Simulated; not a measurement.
# SrFeO2, PBE +U: a self-consistent calculation at fixed positions

Program: an electronic-structure code (development build), plane waves with its own PAW datasets. The cell is a known structure type with other elements put in, then strained and with its atoms displaced. It was generated, and needn't be a real material.

## Input

Lengths are in Å, energies in eV and positions fractional. Keys for the starting density, mixing and convergence are left out.

```yaml
crystal:
  lattice:
    - [4.081833, -0.001241, -0.012381]
    - [-0.001241, 4.0498, 0.002712]
    - [-0.010674, 0.002338, 3.500845]
  atoms:
    - { symbol: Sr, position: [0.492796, 0.478596, 0.485158] }
    - { symbol: Fe, position: [0.984753, 0.014561, 0.037559] }
    - { symbol: O, position: [0.495851, 0.997009, 0.984733] }
    - { symbol: O, position: [0.014616, 0.521614, 0.965572] }
kpoints:
  mp_grid: { grid: [5, 5, 5], shift: [0.0, 0.0, 0.5] }
magnetization:
  spin_polarized: true
scf:
  occupations: { method: fermi_dirac }
hamiltonian:
  pseudopotentials: { kind: paw }
  xc: pbe
  hubbard:
    projectors: all-electron-ortho-atomic
    sites: [{ species: Fe, l: d, u_eff: 1.97 }]
basis:
  ecutwfc: 420
```

## Result

- Free energy: -9161.1144 eV per cell, -2290.2786 eV per atom (its zero depends on the PAW datasets)
- Energy extrapolated to zero smearing: -9161.1024 eV per cell
- Valence electrons: 38
- k-points at the start of the run: 63
- Spin: collinear
- Total spin moment of the cell: about 3.9 μB

Electrons near each atom are the smooth valence density's integral over a sphere (radii in Å: Sr 1.40, Fe 1.40, O 0.95). The spheres may overlap, only waves up to 11 Å⁻¹ are summed, and the values aren't ionic charges. The spin moments are the program's own, from other spheres that don't overlap.

| Atom | Electrons | Spin moment, μB |
|---|---|---|
| Sr 1 | 8.10 | 0.00 |
| Fe 2 | 15.50 | 3.25 |
| O 3 | 5.65 | 0.14 |
| O 4 | 5.65 | 0.14 |

Eigenvalues of the Hubbard occupation matrices (spin up; spin down):

- Fe 2 3d: 0.95 0.97 1.00 1.00 1.00; 0.07 0.07 0.12 0.21 0.87

Long-wave Fourier components of the smooth valence density, as its integral over the cell times exp(-iG·r), in electrons:

| h k l | d, Å | Re | Im |
|---|---|---|---|
| 1 0 0 | 4.082 | 6.58 | 0.34 |
| 0 1 0 | 4.050 | 6.71 | -1.21 |
| 0 0 1 | 3.501 | 16.1 | -1.80 |
| 1 -1 0 | 2.876 | 6.46 | 1.45 |
| 1 1 0 | 2.874 | 6.71 | 1.65 |
| 1 0 -1 | 2.665 | 13.7 | 2.25 |
| 0 1 1 | 2.650 | 13.7 | -2.34 |
| 1 0 1 | 2.649 | 14.2 | -0.90 |
| 0 1 -1 | 2.647 | 14.5 | 2.77 |
| 1 -1 -1 | 2.228 | -1.35 | 5.24 |
| 1 1 -1 | 2.225 | -0.56 | 3.61 |
| 1 1 1 | 2.218 | -0.72 | -3.34 |
| 1 -1 1 | 2.216 | -0.48 | -1.69 |
| 2 0 0 | 2.041 | 17.1 | 1.47 |

This state isn't known to be the ground state.
